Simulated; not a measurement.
# PtDy2Si4Cr6, a composed functional: a self-consistent calculation at fixed positions

Program: an electronic-structure code (development build), plane waves with its own PAW datasets. The cell is a known structure type with other elements put in, at an estimated volume. It was generated, and needn't be a real material.

## Input

Lengths are in Å, energies in eV and positions fractional. Keys for the starting density, mixing and convergence are left out.

```yaml
crystal:
  lattice:
    - [2.010735, 3.482694, 0.0]
    - [-2.010735, 3.482694, 0.0]
    - [0.0, -2.321796, 16.356817]
  atoms:
    - { symbol: Pt, position: [0.0, 0.0, 0.0] }
    - { symbol: Dy, position: [0.43376, 0.43386, 0.30138] }
    - { symbol: Dy, position: [0.56624, 0.56614, 0.69862] }
    - { symbol: Si, position: [0.13494, 0.13494, 0.40482] }
    - { symbol: Si, position: [0.86506, 0.86506, 0.59518] }
    - { symbol: Si, position: [0.73418, 0.73408, 0.20244] }
    - { symbol: Si, position: [0.26582, 0.26592, 0.79756] }
    - { symbol: Cr, position: [0.81488, 0.81478, 0.44454] }
    - { symbol: Cr, position: [0.18512, 0.18522, 0.55546] }
    - { symbol: Cr, position: [0.68186, 0.68176, 0.04548] }
    - { symbol: Cr, position: [0.31814, 0.31824, 0.95452] }
    - { symbol: Cr, position: [0.0499, 0.0499, 0.1497] }
    - { symbol: Cr, position: [0.9501, 0.9501, 0.8503] }
kpoints:
  mp_grid: { grid: [5, 5, 2], shift: [0.5, 0.5, 0.0] }
magnetization:
  spin_polarized: false
scf:
  occupations: { method: fermi_dirac }
  lower_state_search: "off"
hamiltonian:
  pseudopotentials: { kind: paw }
  xc: { exchange: b88, correlation: pbe }
basis:
  ecutwfc: 420
```

## Result

- Free energy: -56684.6488 eV per cell, -4360.3576 eV per atom (its zero depends on the PAW datasets)
- Energy extrapolated to zero smearing: -56683.6518 eV per cell
- Valence electrons: 158
- k-points at the start of the run: 26
- Spin: not polarised

Electrons near each atom are the smooth valence density's integral over a sphere (radii in Å: Pt 1.40, Dy 1.40, Si 1.40, Cr 1.40). The spheres may overlap, only waves up to 11 Å⁻¹ are summed, and the values aren't ionic charges.

| Atom | Electrons |
|---|---|
| Pt 1 | 17.58 |
| Dy 2 | 17.98 |
| Dy 3 | 17.98 |
| Si 4 | 3.68 |
| Si 5 | 3.68 |
| Si 6 | 3.57 |
| Si 7 | 3.57 |
| Cr 8 | 13.41 |
| Cr 9 | 13.41 |
| Cr 10 | 13.65 |
| Cr 11 | 13.65 |
| Cr 12 | 13.39 |
| Cr 13 | 13.39 |

Long-wave Fourier components of the smooth valence density, as its integral over the cell times exp(-iG·r), in electrons:

| h k l | d, Å | Re | Im |
|---|---|---|---|
| 0 0 1 | 16.357 | 17.9 | 0.00 |
| 0 0 2 | 8.178 | 18.2 | 0.00 |
| 0 0 3 | 5.452 | 20.6 | 0.00 |
| 0 0 4 | 4.089 | 15.4 | 0.00 |
| 0 1 0 | 3.474 | 7.58 | 0.00 |
| 1 0 0 | 3.474 | 7.62 | 0.00 |
| 1 1 -1 | 3.474 | 7.62 | 0.00 |
| 0 1 -1 | 3.448 | 16.5 | 0.00 |
| 1 0 -1 | 3.448 | 16.5 | 0.00 |
| 1 1 0 | 3.448 | 16.5 | 0.00 |
| 0 1 1 | 3.350 | 11.4 | 0.00 |
| 1 0 1 | 3.350 | 11.4 | 0.00 |
| 1 1 -2 | 3.350 | 11.4 | 0.00 |
| 0 1 -2 | 3.282 | 23.3 | 0.00 |

This state isn't known to be the ground state.
